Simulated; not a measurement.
# Cl2Fe, PBEsol: a self-consistent calculation at fixed positions

Program: an electronic-structure code (development build), plane waves with its own PAW datasets. The cell is a crystal's, with a point defect. It was generated, and needn't be a real material.

## Input

Lengths are in Å, energies in eV and positions fractional. Keys for the starting density, mixing and convergence are left out.

```yaml
crystal:
  lattice:
    - [1.738334, 3.016049, -0.000627]
    - [-1.758549, 3.027719, 4.0e-06]
    - [0.00572, -2.01517, 5.602348]
  atoms:
    - { symbol: Cl, position: [0.985618, 0.038398, 0.997946] }
    - { symbol: Fe, position: [0.6106, 0.620034, 0.801352] }
    - { symbol: Cl, position: [0.444985, 0.394247, 0.208251] }
kpoints:
  mp_grid: { grid: [6, 6, 3], shift: [0.0, 0.5, 0.0] }
magnetization:
  spin_polarized: false
scf:
  occupations: { method: fermi_dirac }
  lower_state_search: "off"
hamiltonian:
  pseudopotentials: { kind: paw }
  xc: pbesol
basis:
  ecutwfc: 420
```

## Result

- Free energy: -6566.1006 eV per cell, -2188.7002 eV per atom (its zero depends on the PAW datasets)
- Energy extrapolated to zero smearing: -6566.0073 eV per cell
- Valence electrons: 30
- k-points at the start of the run: 54
- Spin: not polarised

Electrons near each atom are the smooth valence density's integral over a sphere (radii in Å: Cl 1.28, Fe 1.40). The spheres may overlap, only waves up to 11 Å⁻¹ are summed, and the values aren't ionic charges.

| Atom | Electrons |
|---|---|
| Cl 1 | 6.50 |
| Fe 2 | 15.45 |
| Cl 3 | 6.34 |

Long-wave Fourier components of the smooth valence density, as the integral over the cell of the density times exp(-iG·r), in electrons:

| h k l | d, Å | Re | Im |
|---|---|---|---|
| 0 0 1 | 5.602 | 11.7 | 8.01 |
| 0 1 0 | 2.987 | -7.71 | 4.92 |
| 1 1 -1 | 2.974 | -9.27 | -2.97 |
| 1 0 0 | 2.970 | -8.59 | 6.46 |
| 0 1 -1 | 2.855 | 8.89 | 6.32 |
| 1 1 0 | 2.843 | 6.10 | -8.70 |
| 1 0 -1 | 2.841 | 7.38 | 7.25 |
| 0 0 2 | 2.801 | -8.36 | 5.43 |
| 0 1 1 | 2.461 | -8.54 | -3.73 |
| 1 1 -2 | 2.454 | -6.87 | 5.59 |
| 1 0 1 | 2.451 | -7.64 | -2.93 |
| 0 1 -2 | 2.253 | 13.2 | -1.25 |
| 1 1 1 | 2.247 | 13.0 | -2.73 |
| 1 0 -2 | 2.246 | 13.3 | -0.69 |

This state isn't known to be the ground state. Spin polarisation was switched off, and a magnetic state may lie much lower.
